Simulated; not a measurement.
# I4Pd2Er2, r2SCAN +U: a self-consistent calculation at fixed positions

Program: an electronic-structure code (development build), plane waves with its own PAW datasets. The cell is a known structure type with other elements put in, at an estimated volume. It was generated, and needn't be a real material.

## Input

Lengths are in Å, energies in eV and positions fractional. Keys for the starting density, mixing and convergence are left out.

```yaml
crystal:
  lattice:
    - [4.04785714, 6.07948563, 0.0]
    - [4.04785714, -6.07948563, 0.0]
    - [0.0, 0.0, -5.10017414]
  atoms:
    - { symbol: I, position: [0.61563, 0.80977, 0.75] }
    - { symbol: I, position: [0.38437, 0.19023, 0.25] }
    - { symbol: I, position: [0.80977, 0.61563, 0.25] }
    - { symbol: I, position: [0.19023, 0.38437, 0.75] }
    - { symbol: Pd, position: [0.6747, 0.3253, 0.75] }
    - { symbol: Pd, position: [0.3253, 0.6747, 0.25] }
    - { symbol: Er, position: [0.13117, 0.86883, 0.75] }
    - { symbol: Er, position: [0.86883, 0.13117, 0.25] }
kpoints:
  mp_grid: { grid: [3, 3, 4], shift: [0.0, 0.0, 0.5] }
magnetization:
  spin_polarized: true
scf:
  occupations: { method: cold, width: 0.0147 }
hamiltonian:
  pseudopotentials: { kind: paw }
  xc: r2scan
  hubbard:
    projectors: all-electron-ortho-atomic
    sites: [{ species: Pd, l: d, u_eff: 0.95 }]
basis:
  ecutwfc: 500
```

## Result

- Free energy: -68285.4325 eV per cell, -8535.6791 eV per atom (its zero depends on the PAW datasets)
- Energy extrapolated to zero smearing: -68285.4325 eV per cell
- Valence electrons: 148
- k-points at the start of the run: 18 (the crystal's symmetry wasn't imposed)
- Spin: collinear
- Total spin moment of the cell: about 5.1 μB

Electrons near each atom are the smooth valence density's integral over a sphere (radii in Å: I 1.40, Pd 1.40, Er 1.40). The spheres may overlap, only waves up to 11 Å⁻¹ are summed, and the values aren't ionic charges. The spin moments are the program's own, from other spheres that don't overlap.

| Atom | Electrons | Spin moment, μB |
|---|---|---|
| I 1 | 15.08 | -0.01 |
| I 2 | 15.08 | -0.01 |
| I 3 | 15.08 | -0.01 |
| I 4 | 15.08 | -0.01 |
| Pd 5 | 17.06 | 0.00 |
| Pd 6 | 17.06 | 0.00 |
| Er 7 | 19.69 | 2.50 |
| Er 8 | 19.69 | 2.50 |

Long-wave Fourier components of the smooth valence density, as its integral over the cell times exp(-iG·r), in electrons:

| h k l | d, Å | Re | Im |
|---|---|---|---|
| 0 1 0 | 6.739 | 0.18 | 0.00 |
| 1 0 0 | 6.739 | 0.18 | 0.00 |
| 1 -1 0 | 6.080 | -1.68 | 0.00 |
| 0 1 1 | 4.067 | -6.06 | 0.00 |
| 0 1 -1 | 4.067 | 6.06 | 0.00 |
| 1 0 1 | 4.067 | 6.06 | 0.00 |
| 1 0 -1 | 4.067 | -6.06 | 0.00 |
| 1 1 0 | 4.048 | 17.3 | 0.00 |
| 1 -1 1 | 3.907 | 9.50 | 0.00 |
| 1 -1 -1 | 3.907 | -9.50 | 0.00 |
| 1 -2 0 | 3.624 | 3.94 | 0.00 |
| 2 -1 0 | 3.624 | 3.94 | 0.00 |
| 0 2 0 | 3.369 | -31.0 | 0.00 |
| 2 0 0 | 3.369 | -31.0 | 0.00 |

This state isn't known to be the ground state. An open f shell has many self-consistent states, and a run often ends in a higher one.
